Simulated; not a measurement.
# Ge2Ni2Y, a composed functional +U: a self-consistent calculation at fixed positions

Program: an electronic-structure code (development build), plane waves with its own PAW datasets. The cell is a known structure type with other elements put in, at an estimated volume. It was generated, and needn't be a real material.

## Input

Lengths are in Å, energies in eV and positions fractional. Keys for the starting density, mixing and convergence are left out.

```yaml
crystal:
  lattice:
    - [0.0, 3.983354, 0.0]
    - [3.983354, 0.0, 0.0]
    - [1.991677, 1.991677, -4.804374]
  atoms:
    - { symbol: Ge, position: [0.37, 0.37, 0.26] }
    - { symbol: Ge, position: [0.63, 0.63, 0.74] }
    - { symbol: Ni, position: [0.75, 0.25, 0.5] }
    - { symbol: Ni, position: [0.25, 0.75, 0.5] }
    - { symbol: "Y", position: [0.0, 0.0, 0.0] }
kpoints:
  mp_grid: { grid: [5, 5, 4], shift: [0.0, 0.0, 0.0] }
magnetization:
  spin_polarized: false
scf:
  occupations: { method: fermi_dirac }
  lower_state_search: "off"
hamiltonian:
  pseudopotentials: { kind: paw }
  xc:
    exchange: { pbe: { weight: 1.0, kappa: 0.805, mu: 0.1738 } }
    correlation: pbesol
  hubbard:
    projectors: all-electron-ortho-atomic
    sites: [{ species: Ni, l: d, u_eff: 5.4 }]
basis:
  ecutwfc: 420
```

## Result

- Free energy: -24036.5372 eV per cell, -4807.3074 eV per atom (its zero depends on the PAW datasets)
- Energy extrapolated to zero smearing: -24036.4960 eV per cell
- Valence electrons: 75
- k-points at the start of the run: 33
- Spin: not polarised

Electrons near each atom are the smooth valence density's integral over a sphere (radii in Å: Ge 1.40, Ni 1.38, Y 1.40). The spheres may overlap, only waves up to 11 Å⁻¹ are summed, and the values aren't ionic charges.

| Atom | Electrons |
|---|---|
| Ge 1 | 13.39 |
| Ge 2 | 13.39 |
| Ni 3 | 18.07 |
| Ni 4 | 18.07 |
| Y 5 | 8.96 |

Eigenvalues of the Hubbard occupation matrices (for one spin):

- Ni 3 3d: 0.90 0.90 0.90 0.92 0.93
- Ni 4 3d: 0.90 0.90 0.90 0.92 0.93

Long-wave Fourier components of the smooth valence density, as its integral over the cell times exp(-iG·r), in electrons:

| h k l | d, Å | Re | Im |
|---|---|---|---|
| 0 0 1 | 4.804 | -25.8 | 0.00 |
| 0 1 0 | 3.680 | -8.26 | 0.00 |
| 0 1 1 | 3.680 | -8.27 | 0.00 |
| 1 0 0 | 3.680 | -8.26 | 0.00 |
| 1 0 1 | 3.680 | -8.27 | 0.00 |
| 1 1 1 | 2.817 | -3.17 | 0.00 |
| 1 -1 0 | 2.817 | -3.18 | 0.00 |
| 0 1 -1 | 2.496 | 17.4 | 0.00 |
| 1 0 -1 | 2.496 | 17.4 | 0.00 |
| 0 1 2 | 2.496 | 17.4 | 0.00 |
| 1 0 2 | 2.496 | 17.4 | 0.00 |
| 1 1 0 | 2.430 | 27.3 | 0.00 |
| 1 1 2 | 2.430 | 27.3 | 0.00 |
| 1 -1 1 | 2.430 | 27.3 | 0.00 |

This state isn't known to be the ground state.
